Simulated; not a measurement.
# SnSe4Cu2Bi, r2SCAN +U with spin-orbit coupling: a self-consistent calculation at fixed positions

Program: an electronic-structure code (development build), plane waves with its own PAW datasets. The cell is a known structure type with other elements put in, then strained and with its atoms displaced. It was generated, and needn't be a real material.

## Input

Lengths are in Å, energies in eV and positions fractional. Keys for the starting density, mixing and convergence are left out.

```yaml
crystal:
  lattice:
    - [0.02566, 5.823853, 0.04017]
    - [5.494212, 0.02566, -0.037843]
    - [2.797001, 2.885412, -5.745134]
  atoms:
    - { symbol: Sn, position: [0.46812, 0.473205, 0.014946] }
    - { symbol: Se, position: [0.404725, 0.418349, 0.712437] }
    - { symbol: Se, position: [0.642884, 0.106992, 0.281537] }
    - { symbol: Se, position: [0.821114, 0.851487, 0.764629] }
    - { symbol: Se, position: [0.128385, 0.606814, 0.23791] }
    - { symbol: Cu, position: [0.696299, 0.2217, 0.538029], spin: 1, spin_axis: [0.39894, 0.41155, -0.81944] }
    - { symbol: Cu, position: [0.231811, 0.778311, 0.50682], spin: 1, spin_axis: [0.39894, 0.41155, -0.81944] }
    - { symbol: Bi, position: [0.011751, 0.016698, 0.99918] }
kpoints:
  mp_grid: { grid: [4, 4, 3], shift: [0.5, 0.5, 0.5] }
magnetization:
  noncollinear: true
  spin_orbit: true
scf:
  occupations: { method: gaussian, width: 0.0183 }
hamiltonian:
  pseudopotentials: { kind: paw_fr }
  xc: r2scan
  hubbard:
    projectors: all-electron-ortho-atomic
    sites: [{ species: Cu, l: d, u_eff: 3.28 }]
basis:
  ecutwfc: 500
```

## Result

- Free energy: -53562.0436 eV per cell, -6695.2554 eV per atom (its zero depends on the PAW datasets)
- Energy extrapolated to zero smearing: -53562.0433 eV per cell
- Valence electrons: 131
- k-points at the start of the run: 48
- Spin: spinor wavefunctions, with every site's spin moment under 0.01 μB

Electrons near each atom are the smooth valence density's integral over a sphere (radii in Å: Sn 1.40, Se 1.40, Cu 1.40, Bi 1.40). The spheres may overlap, only waves up to 11 Å⁻¹ are summed, and the values aren't ionic charges.

| Atom | Electrons |
|---|---|
| Sn 1 | 12.60 |
| Se 2 | 15.41 |
| Se 3 | 15.35 |
| Se 4 | 15.29 |
| Se 5 | 15.35 |
| Cu 6 | 18.87 |
| Cu 7 | 18.45 |
| Bi 8 | 13.10 |

Eigenvalues of the Hubbard occupation matrices (spin and orbital together):

- Cu 6 3d: 0.98 0.98 0.98 0.98 0.99 0.99 0.99 0.99 0.99 0.99
- Cu 7 3d: 0.98 0.98 0.99 0.99 0.99 0.99 0.99 0.99 0.99 0.99

Long-wave Fourier components of the smooth valence density, as its integral over the cell times exp(-iG·r), in electrons:

| h k l | d, Å | Re | Im |
|---|---|---|---|
| 0 0 1 | 5.745 | -14.5 | 3.75 |
| 1 0 0 | 5.224 | -7.62 | 1.58 |
| 1 0 1 | 5.166 | 2.38 | -8.12 |
| 0 1 1 | 4.982 | -6.01 | 0.03 |
| 0 1 0 | 4.931 | 2.77 | 1.23 |
| 1 1 1 | 4.015 | -11.4 | -4.18 |
| 1 -1 0 | 3.978 | -11.4 | 1.41 |
| 1 -1 -1 | 3.300 | 44.5 | -33.2 |
| 1 1 2 | 3.291 | 49.3 | -46.0 |
| 1 1 0 | 3.290 | 43.6 | 51.7 |
| 1 -1 1 | 3.241 | 47.5 | 46.4 |
| 1 0 -1 | 3.221 | 14.3 | 4.28 |
| 1 0 2 | 3.180 | -4.74 | -3.92 |
| 0 1 2 | 3.162 | 1.68 | 5.63 |

This state isn't known to be the ground state.
